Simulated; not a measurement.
# Br6Ti2Cs2, PBE: a self-consistent calculation at fixed positions

Program: an electronic-structure code (development build), plane waves with its own PAW datasets. The cell is disordered. It was generated, and needn't be a real material.

## Input

Lengths are in Å, energies in eV and positions fractional. Keys for the starting density, mixing and convergence are left out.

```yaml
crystal:
  lattice:
    - [7.17711, 0.520763, 0.105437]
    - [1.457198, 7.696063, 0.307123]
    - [0.97004, 1.400043, 6.163705]
  atoms:
    - { symbol: Br, position: [0.177034, 0.765773, 0.256143] }
    - { symbol: Br, position: [0.772466, 0.034749, 0.27049] }
    - { symbol: Br, position: [0.432772, 0.205862, 0.103497] }
    - { symbol: Br, position: [0.278061, 0.144528, 0.529126] }
    - { symbol: Br, position: [0.600389, 0.774361, 0.243365] }
    - { symbol: Br, position: [0.953322, 0.339629, 0.729235] }
    - { symbol: Ti, position: [0.564706, 0.372377, 0.399108] }
    - { symbol: Ti, position: [0.007086, 0.314384, 0.187857] }
    - { symbol: Cs, position: [0.933584, 0.895834, 0.786527] }
    - { symbol: Cs, position: [0.506423, 0.628345, 0.814982] }
kpoints:
  mp_grid: { grid: [3, 3, 3], shift: [0.0, 0.5, 0.5] }
magnetization:
  spin_polarized: false
scf:
  occupations: { method: fermi_dirac }
  lower_state_search: "off"
hamiltonian:
  pseudopotentials: { kind: paw }
  xc: pbe
basis:
  ecutwfc: 420
```

## Result

- Free energy: -33042.8303 eV per cell, -3304.2830 eV per atom (its zero depends on the PAW datasets)
- Energy extrapolated to zero smearing: -33042.6012 eV per cell
- Valence electrons: 84
- k-points at the start of the run: 14
- Spin: not polarised

Electrons near each atom are the smooth valence density's integral over a sphere (radii in Å: Br 1.40, Ti 1.40, Cs 1.40). The spheres may overlap, only waves up to 11 Å⁻¹ are summed, and the values aren't ionic charges.

| Atom | Electrons |
|---|---|
| Br 1 | 6.05 |
| Br 2 | 6.10 |
| Br 3 | 6.12 |
| Br 4 | 6.14 |
| Br 5 | 6.08 |
| Br 6 | 6.06 |
| Ti 7 | 10.37 |
| Ti 8 | 10.33 |
| Cs 9 | 6.70 |
| Cs 10 | 6.71 |

Long-wave Fourier components of the smooth valence density, as the integral over the cell of the density times exp(-iG·r), in electrons:

| h k l | d, Å | Re | Im |
|---|---|---|---|
| 0 1 0 | 7.342 | -1.28 | -12.9 |
| 1 0 0 | 6.907 | -1.80 | 4.32 |
| 0 0 1 | 6.095 | -2.72 | -17.0 |
| 1 1 0 | 5.689 | 5.60 | -4.96 |
| 0 1 1 | 5.387 | -7.32 | 4.44 |
| 1 1 1 | 4.926 | -1.15 | -0.14 |
| 1 0 1 | 4.862 | 6.64 | 4.96 |
| 1 -1 0 | 4.558 | 6.98 | 3.54 |
| 1 0 -1 | 4.325 | 4.42 | -4.28 |
| 0 1 -1 | 4.207 | 8.73 | 5.14 |
| 1 -1 -1 | 3.790 | -4.36 | 2.34 |
| 0 2 0 | 3.671 | -15.4 | 12.2 |
| 1 1 -1 | 3.665 | -7.02 | -2.40 |
| 1 2 1 | 3.598 | 1.59 | 9.70 |

This state isn't known to be the ground state.
